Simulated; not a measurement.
# InBiAg2, PBE with spin-orbit coupling: a self-consistent calculation at fixed positions

Program: an electronic-structure code (development build), plane waves with its own PAW datasets. The cell is a known structure type with other elements put in, at an estimated volume, with no exact symmetry. It was generated, and needn't be a real material.

## Input

Lengths are in Å, energies in eV and positions fractional. Keys for the starting density, mixing and convergence are left out.

```yaml
crystal:
  lattice:
    - [0.05355206, 3.49248902, 3.4385233]
    - [3.5109503, 0.04574894, 3.44632741]
    - [3.55243993, 3.54178177, 0.00425931]
  atoms:
    - { symbol: In, position: [0.988952, 0.958265, 0.060388] }
    - { symbol: Bi, position: [0.381775, 0.567232, 0.55782] }
    - { symbol: Ag, position: [0.232595, 0.31912, 0.226255] }
    - { symbol: Ag, position: [0.712101, 0.762649, 0.809231] }
kpoints:
  mp_grid: { grid: [5, 5, 5], shift: [0.0, 0.5, 0.5] }
magnetization:
  noncollinear: true
  spin_orbit: true
scf:
  occupations: { method: fermi_dirac }
hamiltonian:
  pseudopotentials: { kind: paw_fr }
  xc: pbe
basis:
  ecutwfc: 420
```

## Result

- Free energy: -33222.6746 eV per cell, -8305.6686 eV per atom (its zero depends on the PAW datasets)
- Energy extrapolated to zero smearing: -33222.6527 eV per cell
- Valence electrons: 66
- k-points at the start of the run: 63
- Spin: spinor wavefunctions, with every site's spin moment under 0.01 μB

Electrons near each atom are the smooth valence density's integral over a sphere (radii in Å: In 1.40, Bi 1.40, Ag 1.40). The spheres may overlap, only waves up to 11 Å⁻¹ are summed, and the values aren't ionic charges.

| Atom | Electrons |
|---|---|
| In 1 | 11.55 |
| Bi 2 | 12.99 |
| Ag 3 | 18.15 |
| Ag 4 | 18.11 |

Long-wave Fourier components of the smooth valence density, as its integral over the cell times exp(-iG·r), in electrons:

| h k l | d, Å | Re | Im |
|---|---|---|---|
| 1 1 1 | 4.057 | -1.45 | 0.09 |
| 0 0 1 | 4.050 | 6.79 | -0.69 |
| 0 1 0 | 3.988 | -5.39 | 7.89 |
| 1 0 0 | 3.975 | -0.11 | -6.51 |
| 0 1 1 | 3.504 | -10.9 | 2.49 |
| 1 0 1 | 3.493 | -10.6 | -0.90 |
| 1 1 0 | 3.440 | -10.1 | 7.85 |
| 1 1 2 | 2.508 | 31.4 | -11.4 |
| 1 2 1 | 2.459 | 30.4 | -10.6 |
| 0 1 -1 | 2.453 | 30.0 | 0.50 |
| 1 0 -1 | 2.451 | 27.6 | 13.7 |
| 2 1 1 | 2.450 | 32.0 | 3.59 |
| 1 -1 0 | 2.441 | 27.4 | 13.2 |
| 1 2 2 | 2.126 | 3.34 | 1.79 |

This state isn't known to be the ground state.
